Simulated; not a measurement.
# AsRbF6, r2SCAN: a self-consistent calculation at fixed positions

Program: an electronic-structure code (development build), plane waves with its own PAW datasets. The cell is a known structure type with other elements put in, at an estimated volume, with no exact symmetry. It was generated, and needn't be a real material.

## Input

Lengths are in Å, energies in eV and positions fractional. Keys for the starting density, mixing and convergence are left out.

```yaml
crystal:
  lattice:
    - [3.66003203, 2.11917824, 2.51588795]
    - [-3.62317886, 2.08124974, 2.49395835]
    - [-0.01442016, -4.20606279, 2.50968518]
  atoms:
    - { symbol: As, position: [0.987652, 0.993756, 0.016728] }
    - { symbol: Rb, position: [0.496707, 0.503355, 0.466543] }
    - { symbol: F, position: [0.724477, 0.772658, 0.108227] }
    - { symbol: F, position: [0.131472, 0.731517, 0.795233] }
    - { symbol: F, position: [0.823212, 0.116958, 0.72757] }
    - { symbol: F, position: [0.309537, 0.235133, 0.901666] }
    - { symbol: F, position: [0.909459, 0.275647, 0.20324] }
    - { symbol: F, position: [0.214537, 0.900745, 0.297316] }
kpoints:
  mp_grid: { grid: [4, 4, 4], shift: [0.0, 0.5, 0.5] }
magnetization:
  spin_polarized: false
scf:
  occupations: { method: fermi_dirac }
  lower_state_search: "off"
hamiltonian:
  pseudopotentials: { kind: paw }
  xc: r2scan
basis:
  ecutwfc: 500
```

## Result

- Free energy: -13003.6584 eV per cell, -1625.4573 eV per atom (its zero depends on the PAW datasets)
- Energy extrapolated to zero smearing: -13003.6584 eV per cell
- Valence electrons: 66
- k-points at the start of the run: 32
- Spin: not polarised

Electrons near each atom are the smooth valence density's integral over a sphere (radii in Å: As 1.40, Rb 1.40, F 0.96). The spheres may overlap, only waves up to 11 Å⁻¹ are summed, and the values aren't ionic charges.

| Atom | Electrons |
|---|---|
| As 1 | 16.61 |
| Rb 2 | 7.48 |
| F 3 | 6.79 |
| F 4 | 6.72 |
| F 5 | 6.77 |
| F 6 | 6.69 |
| F 7 | 6.83 |
| F 8 | 6.75 |

Long-wave Fourier components of the smooth valence density, as its integral over the cell times exp(-iG·r), in electrons:

| h k l | d, Å | Re | Im |
|---|---|---|---|
| 1 0 0 | 4.856 | 16.3 | -0.78 |
| 0 0 1 | 4.835 | 16.9 | -2.57 |
| 0 1 0 | 4.805 | 15.4 | -0.03 |
| 1 0 -1 | 3.658 | 11.6 | 1.81 |
| 1 -1 0 | 3.641 | 14.2 | 0.82 |
| 0 1 -1 | 3.625 | 11.0 | -0.26 |
| 1 0 1 | 3.234 | 17.1 | 1.17 |
| 1 1 0 | 3.227 | 18.9 | 0.10 |
| 0 1 1 | 3.227 | 16.2 | -0.77 |
| 1 -1 -1 | 2.915 | 12.4 | 2.93 |
| 1 1 -1 | 2.906 | 11.5 | 1.81 |
| 1 -1 1 | 2.903 | 11.4 | -1.98 |
| 1 1 1 | 2.506 | -15.9 | 3.44 |
| 2 0 0 | 2.428 | -2.27 | 4.49 |

This state isn't known to be the ground state.
